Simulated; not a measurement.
# CsIr, PBE with spin-orbit coupling: a self-consistent calculation at fixed positions

Program: an electronic-structure code (development build), plane waves with its own PAW datasets. The cell is a known structure type with other elements put in, then strained and with its atoms displaced. It was generated, and needn't be a real material.

## Input

Lengths are in Å, energies in eV and positions fractional. Keys for the starting density, mixing and convergence are left out.

```yaml
crystal:
  lattice:
    - [3.983368, -0.002523, 0.001419]
    - [-0.002523, 3.984657, 0.004603]
    - [0.001419, 0.004603, 3.988192]
  atoms:
    - { symbol: Cs, position: [0.97548, 0.929809, 0.97194] }
    - { symbol: Ir, position: [0.477459, 0.5082, 0.474082], spin: 1, spin_axis: [0.92305, 0.04214, 0.38237] }
kpoints:
  mp_grid: { grid: [5, 5, 5], shift: [0.0, 0.5, 0.5] }
magnetization:
  noncollinear: true
  spin_orbit: true
scf:
  occupations: { method: fermi_dirac }
hamiltonian:
  pseudopotentials: { kind: paw_fr }
  xc: pbe
basis:
  ecutwfc: 420
```

## Result

- Free energy: -17638.3832 eV per cell, -8819.1916 eV per atom (its zero depends on the PAW datasets)
- Energy extrapolated to zero smearing: -17638.3106 eV per cell
- Valence electrons: 26
- k-points at the start of the run: 125
- Spin: spinor wavefunctions
- Total spin moment of the cell: about (1.3, 0.0, 0.0) μB

Electrons near each atom are the smooth valence density's integral over a sphere (radii in Å: Cs 1.40, Ir 1.40). The spheres may overlap, only waves up to 11 Å⁻¹ are summed, and the values aren't ionic charges. The spin moments are the program's own, under a smooth weight round each atom that overlaps its neighbours', so an atom can show some of a neighbour's spin and they needn't add up to the total.

| Atom | Electrons | Spin moment (x, y, z), μB |
|---|---|---|
| Cs 1 | 6.72 | 0.03, 0.00, 0.00 |
| Ir 2 | 15.52 | 0.88, 0.02, 0.00 |

Long-wave Fourier components of the smooth valence density, as its integral over the cell times exp(-iG·r), in electrons:

| h k l | d, Å | Re | Im |
|---|---|---|---|
| 0 0 1 | 3.988 | -7.68 | -1.20 |
| 0 1 0 | 3.985 | -8.19 | 2.61 |
| 1 0 0 | 3.983 | -7.71 | -1.04 |
| 0 1 1 | 2.822 | 11.4 | 2.52 |
| 1 0 1 | 2.819 | 11.3 | 3.63 |
| 1 -1 0 | 2.819 | 11.6 | 1.07 |
| 1 0 -1 | 2.817 | 11.9 | -0.26 |
| 0 1 -1 | 2.816 | 11.6 | -1.32 |
| 1 1 0 | 2.815 | 11.4 | 2.26 |
| 1 -1 -1 | 2.303 | -5.96 | -0.85 |
| 1 1 1 | 2.302 | -5.98 | -0.82 |
| 1 -1 1 | 2.301 | -5.37 | -2.67 |
| 1 1 -1 | 2.298 | -5.90 | 1.09 |
| 0 0 2 | 1.994 | 5.94 | 2.02 |

This state isn't known to be the ground state.
